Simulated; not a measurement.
# FeSnCu2S4, PBE +U: a self-consistent calculation at fixed positions

Program: an electronic-structure code (development build), plane waves with its own PAW datasets. The cell matches entry 1011151 of the Crystallography Open Database, at 1.006 times its volume per atom.

## Input

Lengths are in Å, energies in eV and positions fractional. Keys for the starting density, mixing and convergence are left out.

```yaml
crystal:
  lattice:
    - [0.0, 5.470154, 0.0]
    - [5.470154, 0.0, 0.0]
    - [2.735077, 2.735077, -5.372472]
  atoms:
    - { symbol: Fe, position: [0.0, 0.0, 0.0] }
    - { symbol: Sn, position: [0.5, 0.5, 0.0] }
    - { symbol: Cu, position: [0.25, 0.75, 0.5] }
    - { symbol: Cu, position: [0.75, 0.25, 0.5] }
    - { symbol: S, position: [0.377, 0.377, 0.736] }
    - { symbol: S, position: [0.623, 0.113, 0.264] }
    - { symbol: S, position: [0.887, 0.887, 0.736] }
    - { symbol: S, position: [0.113, 0.623, 0.264] }
kpoints:
  mp_grid: { grid: [4, 4, 4], shift: [0.0, 0.0, 0.0] }
magnetization:
  spin_polarized: false
scf:
  occupations: { method: fermi_dirac }
  lower_state_search: "off"
hamiltonian:
  pseudopotentials: { kind: paw }
  xc: pbe
  hubbard:
    projectors: all-electron-ortho-atomic
    sites:
      - { species: Cu, l: d, u: 6.95, j: 0.6 }
      - { species: Fe, l: d, u: 6.29, j: 0.68 }
basis:
  ecutwfc: 420
```

## Result

- Free energy: -27359.0033 eV per cell, -3419.8754 eV per atom (its zero depends on the PAW datasets)
- Energy extrapolated to zero smearing: -27358.9097 eV per cell
- Valence electrons: 92
- k-points at the start of the run: 13
- Spin: not polarised

Electrons near each atom are the smooth valence density's integral over a sphere (radii in Å: Fe 1.40, Sn 1.40, Cu 1.40, S 1.32). The spheres may overlap, only waves up to 11 Å⁻¹ are summed, and the values aren't ionic charges.

| Atom | Electrons |
|---|---|
| Fe 1 | 15.50 |
| Sn 2 | 12.38 |
| Cu 3 | 18.80 |
| Cu 4 | 18.80 |
| S 5 | 5.43 |
| S 6 | 5.43 |
| S 7 | 5.43 |
| S 8 | 5.43 |

Eigenvalues of the Hubbard occupation matrices (for one spin):

- Fe 1 3d: 0.16 0.64 0.64 0.96 0.99
- Cu 3 3d: 0.98 0.98 0.98 0.99 0.99
- Cu 4 3d: 0.98 0.98 0.98 0.99 0.99

Long-wave Fourier components of the smooth valence density, as its integral over the cell times exp(-iG·r), in electrons:

| h k l | d, Å | Re | Im |
|---|---|---|---|
| 0 0 1 | 5.372 | -10.8 | 0.00 |
| 0 1 0 | 4.875 | 3.31 | 0.00 |
| 0 1 1 | 4.875 | 3.31 | 0.00 |
| 1 0 0 | 4.875 | 3.31 | 0.00 |
| 1 0 1 | 4.875 | 3.31 | 0.00 |
| 1 1 1 | 3.868 | -9.65 | 0.00 |
| 1 -1 0 | 3.868 | -9.65 | 0.00 |
| 1 1 0 | 3.139 | 49.9 | 11.3 |
| 1 1 2 | 3.139 | 49.9 | -11.3 |
| 1 -1 1 | 3.139 | 49.9 | 11.3 |
| 1 -1 -1 | 3.139 | 49.9 | -11.3 |
| 0 1 2 | 2.997 | 3.09 | 0.00 |
| 0 1 -1 | 2.997 | 3.09 | 0.00 |
| 1 0 2 | 2.997 | 3.09 | 0.00 |

A later search on this cell and these settings reached a state 155 meV per atom lower, so the state above isn't the ground state.
